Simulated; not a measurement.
# FeN, HSE06: a self-consistent calculation at fixed positions

Program: an electronic-structure code (development build), plane waves with its own PAW datasets. The cell is a known structure type with other elements put in, at an estimated volume. It was generated, and needn't be a real material.

## Input

Lengths are in Å, energies in eV and positions fractional. Keys for the starting density, mixing and convergence are left out.

```yaml
crystal:
  lattice:
    - [0.0, 2.043122, 2.043122]
    - [2.043122, 0.0, 2.043122]
    - [2.043122, 2.043122, 0.0]
  atoms:
    - { symbol: Fe, position: [0.5, 0.5, 0.5], spin: 4.0 }
    - { symbol: "N", position: [0.0, 0.0, 0.0], spin: 0.0 }
kpoints:
  mp_grid: { grid: [7, 7, 7], shift: [0, 0, 0] }
magnetization:
  spin_polarized: true
scf:
  occupations: { method: cold, width: 0.1372 }
hamiltonian:
  pseudopotentials: { kind: paw }
  xc: hse06
basis:
  ecutwfc: 420
```

## Result

- Free energy: -4862.4570 eV per cell, -2431.2285 eV per atom (its zero depends on the PAW datasets)
- Energy extrapolated to zero smearing: -4862.4576 eV per cell
- Valence electrons: 21
- k-points at the start of the run: 20
- Spin: collinear
- Total spin moment of the cell: about 4.6 μB

Electrons near each atom are the smooth valence density's integral over a sphere (radii in Å: Fe 1.40, N 1.02). The spheres may overlap, only waves up to 11 Å⁻¹ are summed, and the values aren't ionic charges. The spin moments are the program's own, from other spheres that don't overlap.

| Atom | Electrons | Spin moment, μB |
|---|---|---|
| Fe 1 | 16.21 | 3.79 |
| N 2 | 5.14 | 0.50 |

Long-wave Fourier components of the smooth valence density, as its integral over the cell times exp(-iG·r), in electrons:

| h k l | d, Å | Re | Im |
|---|---|---|---|
| 0 0 1 | 2.359 | -6.88 | 0.00 |
| 0 1 0 | 2.359 | -6.88 | 0.00 |
| 1 0 0 | 2.359 | -6.88 | 0.00 |
| 1 1 1 | 2.359 | -6.88 | 0.00 |
| 0 1 1 | 2.043 | 10.7 | 0.00 |
| 1 0 1 | 2.043 | 10.7 | 0.00 |
| 1 1 0 | 2.043 | 10.7 | 0.00 |
| 0 1 -1 | 1.445 | 6.53 | 0.00 |
| 1 0 -1 | 1.445 | 6.53 | 0.00 |
| 1 1 2 | 1.445 | 6.53 | 0.00 |
| 1 -1 0 | 1.445 | 6.53 | 0.00 |
| 1 2 1 | 1.445 | 6.53 | 0.00 |
| 2 1 1 | 1.445 | 6.53 | 0.00 |
| 0 1 2 | 1.232 | -3.75 | 0.00 |

This state isn't known to be the ground state. A hybrid can settle in a wrong state on a partly filled d or f shell, so these values are doubtful.
